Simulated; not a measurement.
# Si8La4Li4, PBE: a self-consistent calculation at fixed positions

Program: an electronic-structure code (development build), plane waves with its own PAW datasets. The cell is a known structure type with other elements put in, then strained and with its atoms displaced. It was generated, and needn't be a real material.

## Input

Lengths are in Å, energies in eV and positions fractional. Keys for the starting density, mixing and convergence are left out.

```yaml
crystal:
  lattice:
    - [7.730429, -0.040903, -0.052781]
    - [-0.020129, 3.796714, -0.054708]
    - [-0.071978, -0.151606, 10.664489]
  atoms:
    - { symbol: Si, position: [0.2764, 0.300036, 0.082415] }
    - { symbol: Si, position: [0.268119, 0.799321, 0.560779] }
    - { symbol: Si, position: [0.747454, 0.266834, 0.431913] }
    - { symbol: Si, position: [0.723404, 0.805709, 0.928835] }
    - { symbol: Si, position: [0.095745, 0.206369, 0.67372] }
    - { symbol: Si, position: [0.345726, 0.72956, 0.152752] }
    - { symbol: Si, position: [0.675294, 0.247317, 0.824799] }
    - { symbol: Si, position: [0.802298, 0.676873, 0.331717] }
    - { symbol: La, position: [0.157712, 0.233105, 0.346952] }
    - { symbol: La, position: [0.358359, 0.744538, 0.84232] }
    - { symbol: La, position: [0.629869, 0.31156, 0.128642] }
    - { symbol: La, position: [0.863269, 0.713897, 0.618973] }
    - { symbol: Li, position: [0.498317, 0.253535, 0.631525] }
    - { symbol: Li, position: [0.0153, 0.78338, 0.087012] }
    - { symbol: Li, position: [0.997054, 0.274072, 0.879115] }
    - { symbol: Li, position: [0.518525, 0.830515, 0.406814] }
kpoints:
  mp_grid: { grid: [3, 5, 2], shift: [0.5, 0.0, 0.5] }
magnetization:
  spin_polarized: false
scf:
  occupations: { method: fermi_dirac }
  lower_state_search: "off"
hamiltonian:
  pseudopotentials: { kind: paw }
  xc: pbe
basis:
  ecutwfc: 420
```

## Result

- Free energy: -30908.0354 eV per cell, -1931.7522 eV per atom (its zero depends on the PAW datasets)
- Energy extrapolated to zero smearing: -30907.9314 eV per cell
- Valence electrons: 88
- k-points at the start of the run: 15
- Spin: not polarised

Electrons near each atom are the smooth valence density's integral over a sphere (radii in Å: Si 1.40, La 1.40, Li 1.40). The spheres may overlap, only waves up to 11 Å⁻¹ are summed, and the values aren't ionic charges.

| Atom | Electrons |
|---|---|
| Si 1 | 4.02 |
| Si 2 | 3.34 |
| Si 3 | 3.83 |
| Si 4 | 3.71 |
| Si 5 | 3.52 |
| Si 6 | 4.03 |
| Si 7 | 3.72 |
| Si 8 | 3.79 |
| La 9 | 8.26 |
| La 10 | 8.29 |
| La 11 | 8.42 |
| La 12 | 8.48 |
| Li 13 | 2.89 |
| Li 14 | 2.70 |
| Li 15 | 2.90 |
| Li 16 | 2.97 |

Long-wave Fourier components of the smooth valence density, as the integral over the cell of the density times exp(-iG·r), in electrons:

| h k l | d, Å | Re | Im |
|---|---|---|---|
| 0 0 1 | 10.660 | -0.47 | 0.68 |
| 1 0 0 | 7.730 | -2.19 | 0.43 |
| 1 0 -1 | 6.299 | -8.59 | -2.34 |
| 1 0 1 | 6.217 | -10.5 | 0.06 |
| 0 0 2 | 5.330 | -2.12 | -1.43 |
| 1 0 -2 | 4.417 | -5.51 | 3.43 |
| 1 0 2 | 4.360 | 6.15 | 3.23 |
| 2 0 0 | 3.865 | -6.15 | -0.45 |
| 0 1 0 | 3.795 | -2.04 | -0.19 |
| 2 0 -1 | 3.650 | 12.3 | -4.72 |
| 2 0 1 | 3.617 | -10.3 | 1.27 |
| 0 1 -1 | 3.608 | 5.81 | -2.10 |
| 0 0 3 | 3.554 | -1.02 | -2.09 |
| 0 1 1 | 3.543 | -9.16 | 0.27 |

This state isn't known to be the ground state.
